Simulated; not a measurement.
# NiCl2, PBE0: a self-consistent calculation at fixed positions

Program: an electronic-structure code (development build), plane waves with its own PAW datasets. The cell is a known structure type with other elements put in, at an estimated volume. It was generated, and needn't be a real material.

## Input

Lengths are in Å, energies in eV and positions fractional. Keys for the starting density, mixing and convergence are left out.

```yaml
crystal:
  lattice:
    - [3.58007072, 0.0, 0.0]
    - [-1.79003536, 3.10043463, 0.0]
    - [-1.79003536, 1.03347518, 5.83041705]
  atoms:
    - { symbol: Ni, position: [0.0, 0.0, 0.0], spin: 2.0 }
    - { symbol: Cl, position: [0.58913, 0.41087, 0.7674], spin: 0.0 }
    - { symbol: Cl, position: [0.41087, 0.58913, 0.2326], spin: 0.0 }
kpoints:
  mp_grid: { grid: [2, 2, 1], shift: [0, 0, 0] }
magnetization:
  spin_polarized: true
scf:
  occupations: { method: gaussian, width: 0.2826 }
hamiltonian:
  pseudopotentials: { kind: paw }
  xc: pbe0
basis:
  ecutwfc: 420
```

## Result

The hybrid ran on the mesh above. Its free energy and density were then corrected to a 6×6×3 mesh, by adding the change that a PBE run showed between the two meshes.

- Free energy: -8001.8739 eV per cell, -2667.2913 eV per atom (its zero depends on the PAW datasets)
- Valence electrons: 32
- k-points at the start of the run: 3
- Spin: collinear
- Total spin moment of the cell: about 2.0 μB

Electrons near each atom are the smooth valence density's integral over a sphere (radii in Å: Ni 1.38, Cl 1.28). The spheres may overlap, only waves up to 11 Å⁻¹ are summed, and the values aren't ionic charges. The spin moments are the program's own, from other spheres that don't overlap.

| Atom | Electrons | Spin moment, μB |
|---|---|---|
| Ni 1 | 17.02 | 1.67 |
| Cl 2 | 6.26 | 0.16 |
| Cl 3 | 6.26 | 0.16 |

Long-wave Fourier components of the smooth valence density, as its integral over the cell times exp(-iG·r), in electrons:

| h k l | d, Å | Re | Im |
|---|---|---|---|
| 0 0 1 | 5.830 | 17.6 | 0.00 |
| 0 1 0 | 3.053 | 7.43 | 0.00 |
| 1 -1 -1 | 3.053 | 7.43 | 0.00 |
| 1 0 0 | 3.053 | 7.43 | 0.00 |
| 0 1 1 | 2.922 | 16.2 | 0.00 |
| 1 0 -1 | 2.922 | 16.2 | 0.00 |
| 1 -1 0 | 2.922 | 16.1 | 0.00 |
| 0 0 2 | 2.915 | 6.74 | 0.00 |
| 0 1 -1 | 2.529 | 8.97 | 0.00 |
| 1 -1 -2 | 2.529 | 8.98 | 0.00 |
| 1 0 1 | 2.529 | 8.97 | 0.00 |
| 0 1 2 | 2.320 | 15.7 | 0.00 |
| 1 0 -2 | 2.320 | 15.7 | 0.00 |
| 1 -1 1 | 2.320 | 15.7 | 0.00 |

This state isn't known to be the ground state.
